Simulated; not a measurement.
# AuTi, HSE06: a self-consistent calculation at fixed positions

Program: an electronic-structure code (development build), plane waves with its own PAW datasets. The cell matches entry 1510312 of the Crystallography Open Database, at 1.008 times its volume per atom.

## Input

Lengths are in Å, energies in eV and positions fractional. Keys for the starting density, mixing and convergence are left out.

```yaml
crystal:
  lattice:
    - [3.262575, 0.0, 0.0]
    - [0.0, 3.262575, 0.0]
    - [0.0, 0.0, 3.262575]
  atoms:
    - { symbol: Au, position: [0.0, 0.0, 0.0] }
    - { symbol: Ti, position: [0.5, 0.5, 0.5], spin: 1.0 }
kpoints:
  mp_grid: { grid: [6, 6, 6], shift: [0, 0, 0] }
magnetization:
  spin_polarized: true
scf:
  occupations: { method: cold, width: 0.0475 }
hamiltonian:
  pseudopotentials: { kind: paw }
  xc: hse06
basis:
  ecutwfc: 420
```

## Result

- Free energy: -15651.9550 eV per cell, -7825.9775 eV per atom (its zero depends on the PAW datasets)
- Energy extrapolated to zero smearing: -15651.9552 eV per cell
- Valence electrons: 31
- k-points at the start of the run: 20
- Spin: collinear
- Total spin moment of the cell: about 1.7 μB

Electrons near each atom are the smooth valence density's integral over a sphere (radii in Å: Au 1.40, Ti 1.40). The spheres may overlap, only waves up to 11 Å⁻¹ are summed, and the values aren't ionic charges. The spin moments are the program's own, from other spheres that don't overlap.

| Atom | Electrons | Spin moment, μB |
|---|---|---|
| Au 1 | 18.03 | 0.13 |
| Ti 2 | 10.75 | 1.20 |

Long-wave Fourier components of the smooth valence density, as its integral over the cell times exp(-iG·r), in electrons:

| h k l | d, Å | Re | Im |
|---|---|---|---|
| 0 0 1 | 3.263 | 4.87 | 0.00 |
| 0 1 0 | 3.263 | 4.87 | 0.00 |
| 1 0 0 | 3.263 | 4.87 | 0.00 |
| 0 1 1 | 2.307 | 14.4 | 0.00 |
| 0 1 -1 | 2.307 | 14.4 | 0.00 |
| 1 0 1 | 2.307 | 14.4 | 0.00 |
| 1 0 -1 | 2.307 | 14.4 | 0.00 |
| 1 1 0 | 2.307 | 14.4 | 0.00 |
| 1 -1 0 | 2.307 | 14.4 | 0.00 |
| 1 1 1 | 1.884 | 1.84 | 0.00 |
| 1 1 -1 | 1.884 | 1.84 | 0.00 |
| 1 -1 1 | 1.884 | 1.84 | 0.00 |
| 1 -1 -1 | 1.884 | 1.84 | 0.00 |
| 0 0 2 | 1.631 | 8.30 | 0.00 |

This state isn't known to be the ground state.
